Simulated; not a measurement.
# La6Sb2O6, PBE: a self-consistent calculation at fixed positions

Program: an electronic-structure code (development build), plane waves with its own PAW datasets. The cell is a slab in vacuum. It was generated, and needn't be a real material.

## Input

Lengths are in Å, energies in eV and positions fractional. Keys for the starting density, mixing and convergence are left out.

```yaml
crystal:
  lattice:
    - [7.176486, 0.0, 0.0]
    - [-1.611398, 11.082493, 0.0]
    - [0.0, 0.0, 14.509746]
  atoms:
    - { symbol: La, position: [0.702703, 0.581012, 0.164332] }
    - { symbol: La, position: [0.131363, 0.453639, 0.110055] }
    - { symbol: La, position: [0.765577, 0.24376, 0.212957] }
    - { symbol: La, position: [0.095081, 0.787348, 0.048835] }
    - { symbol: La, position: [0.544989, 0.929137, 0.082934] }
    - { symbol: La, position: [0.286245, 0.117573, 0.179329] }
    - { symbol: Sb, position: [0.274857, 0.731155, 0.230856] }
    - { symbol: Sb, position: [0.529935, 0.302059, 0.034044] }
    - { symbol: O, position: [0.910544, 0.461318, 0.20461] }
    - { symbol: O, position: [0.938475, 0.598814, 0.055655] }
    - { symbol: O, position: [0.554452, 0.07176, 0.230322] }
    - { symbol: O, position: [0.258475, 0.985948, 0.037062] }
    - { symbol: O, position: [0.031194, 0.227542, 0.12023] }
    - { symbol: O, position: [0.794488, 0.837645, 0.158127] }
kpoints:
  mp_grid: { grid: [3, 2, 1], shift: [0.0, 0.5, 0.0] }
magnetization:
  spin_polarized: false
scf:
  occupations: { method: fermi_dirac }
  lower_state_search: "off"
hamiltonian:
  pseudopotentials: { kind: paw }
  xc: pbe
basis:
  ecutwfc: 420
```

## Result

- Free energy: -53886.7722 eV per cell, -3849.0552 eV per atom (its zero depends on the PAW datasets)
- Energy extrapolated to zero smearing: -53886.7500 eV per cell
- Valence electrons: 132
- k-points at the start of the run: 3
- Spin: not polarised

Electrons near each atom are the smooth valence density's integral over a sphere (radii in Å: La 1.40, Sb 1.40, O 0.95). The spheres may overlap, only waves up to 11 Å⁻¹ are summed, and the values aren't ionic charges.

| Atom | Electrons |
|---|---|
| La 1 | 8.21 |
| La 2 | 8.31 |
| La 3 | 8.29 |
| La 4 | 8.31 |
| La 5 | 8.22 |
| La 6 | 8.29 |
| Sb 7 | 13.07 |
| Sb 8 | 13.06 |
| O 9 | 5.72 |
| O 10 | 5.66 |
| O 11 | 5.65 |
| O 12 | 5.60 |
| O 13 | 5.56 |
| O 14 | 5.46 |

Long-wave Fourier components of the smooth valence density, as its integral over the cell times exp(-iG·r), in electrons:

| h k l | d, Å | Re | Im |
|---|---|---|---|
| 0 0 1 | 14.510 | 76.8 | -85.3 |
| 0 1 0 | 11.082 | -0.87 | -0.84 |
| 0 1 1 | 8.807 | 0.43 | -1.55 |
| 0 1 -1 | 8.807 | -1.94 | -3.77 |
| 0 0 2 | 7.255 | -8.11 | -71.8 |
| 1 0 0 | 7.102 | -2.48 | -5.36 |
| 1 -1 0 | 6.413 | -29.8 | -22.5 |
| 1 0 1 | 6.379 | -1.17 | -4.20 |
| 1 0 -1 | 6.379 | 0.58 | -3.96 |
| 0 1 2 | 6.070 | -0.63 | -0.84 |
| 0 1 -2 | 6.070 | 2.10 | -5.60 |
| 1 -1 1 | 5.866 | -13.2 | 2.77 |
| 1 -1 -1 | 5.866 | -4.51 | -44.7 |
| 1 1 0 | 5.623 | -7.32 | 0.23 |

This state isn't known to be the ground state.
